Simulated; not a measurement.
# Ce2B4F8Cl2, a composed functional: a self-consistent calculation at fixed positions

Program: an electronic-structure code (development build), plane waves with its own PAW datasets. The cell is a known structure type with other elements put in, then strained and with its atoms displaced. It was generated, and needn't be a real material.

## Input

Lengths are in Å, energies in eV and positions fractional. Keys for the starting density, mixing and convergence are left out.

```yaml
crystal:
  lattice:
    - [4.399856, 0.023551, 0.011481]
    - [2.149577, 6.534676, 0.016125]
    - [0.145619, 1.191833, 8.396667]
  atoms:
    - { symbol: Ce, position: [0.228357, 0.038543, 0.209589] }
    - { symbol: Ce, position: [0.795796, 0.961216, 0.772483] }
    - { symbol: B, position: [0.483033, 0.406573, 0.208187] }
    - { symbol: B, position: [0.555073, 0.562381, 0.815361] }
    - { symbol: F, position: [0.829151, 0.842519, 0.086513] }
    - { symbol: F, position: [0.148071, 0.16059, 0.924846] }
    - { symbol: F, position: [0.640344, 0.242294, 0.229311] }
    - { symbol: F, position: [0.361298, 0.763039, 0.799451] }
    - { symbol: F, position: [0.490887, 0.636743, 0.185623] }
    - { symbol: F, position: [0.485381, 0.372066, 0.809255] }
    - { symbol: B, position: [0.817006, 0.65922, 0.162916] }
    - { symbol: B, position: [0.163042, 0.331837, 0.863721] }
    - { symbol: F, position: [0.111944, 0.465268, 0.174018] }
    - { symbol: F, position: [0.890878, 0.535658, 0.812008] }
    - { symbol: Cl, position: [0.869223, 0.797551, 0.439125] }
    - { symbol: Cl, position: [0.212971, 0.174383, 0.535393] }
kpoints:
  mp_grid: { grid: [4, 3, 2], shift: [0.5, 0.5, 0.0] }
magnetization:
  spin_polarized: false
scf:
  occupations: { method: fermi_dirac }
  lower_state_search: "off"
hamiltonian:
  pseudopotentials: { kind: paw }
  xc:
    exchange: { pbe: { weight: 1.0, kappa: 0.748, mu: 0.2017 } }
    correlation: pbe
basis:
  ecutwfc: 420
```

## Result

- Free energy: -22322.4924 eV per cell, -1395.1558 eV per atom (its zero depends on the PAW datasets)
- Energy extrapolated to zero smearing: -22322.0027 eV per cell
- Valence electrons: 106
- k-points at the start of the run: 12
- Spin: not polarised

Electrons near each atom are the smooth valence density's integral over a sphere (radii in Å: Ce 1.40, B 1.15, F 0.96, Cl 1.28). The spheres may overlap, only waves up to 11 Å⁻¹ are summed, and the values aren't ionic charges.

| Atom | Electrons |
|---|---|
| Ce 1 | 9.42 |
| Ce 2 | 9.38 |
| B 3 | 5.82 |
| B 4 | 4.97 |
| F 5 | 6.86 |
| F 6 | 6.95 |
| F 7 | 7.05 |
| F 8 | 6.86 |
| F 9 | 6.83 |
| F 10 | 6.85 |
| B 11 | 4.51 |
| B 12 | 4.98 |
| F 13 | 6.81 |
| F 14 | 6.87 |
| Cl 15 | 6.18 |
| Cl 16 | 6.19 |

Long-wave Fourier components of the smooth valence density, as its integral over the cell times exp(-iG·r), in electrons:

| h k l | d, Å | Re | Im |
|---|---|---|---|
| 0 0 1 | 8.394 | 22.0 | -1.51 |
| 0 1 0 | 6.457 | 2.27 | 0.10 |
| 0 1 1 | 5.510 | -6.51 | 0.01 |
| 0 1 -1 | 4.799 | -4.97 | 0.65 |
| 0 0 2 | 4.197 | -29.0 | 1.02 |
| 1 0 0 | 4.171 | 1.53 | -1.44 |
| 1 1 0 | 4.157 | -6.70 | 0.69 |
| 1 1 1 | 3.827 | 1.69 | -2.06 |
| 1 0 -1 | 3.774 | 0.73 | -1.32 |
| 0 1 2 | 3.772 | 12.9 | -1.91 |
| 1 0 1 | 3.697 | -1.56 | 0.00 |
| 1 1 -1 | 3.632 | -1.20 | -3.24 |
| 0 1 -2 | 3.311 | 6.41 | 0.33 |
| 0 2 0 | 3.228 | -2.38 | -0.21 |

This state isn't known to be the ground state.
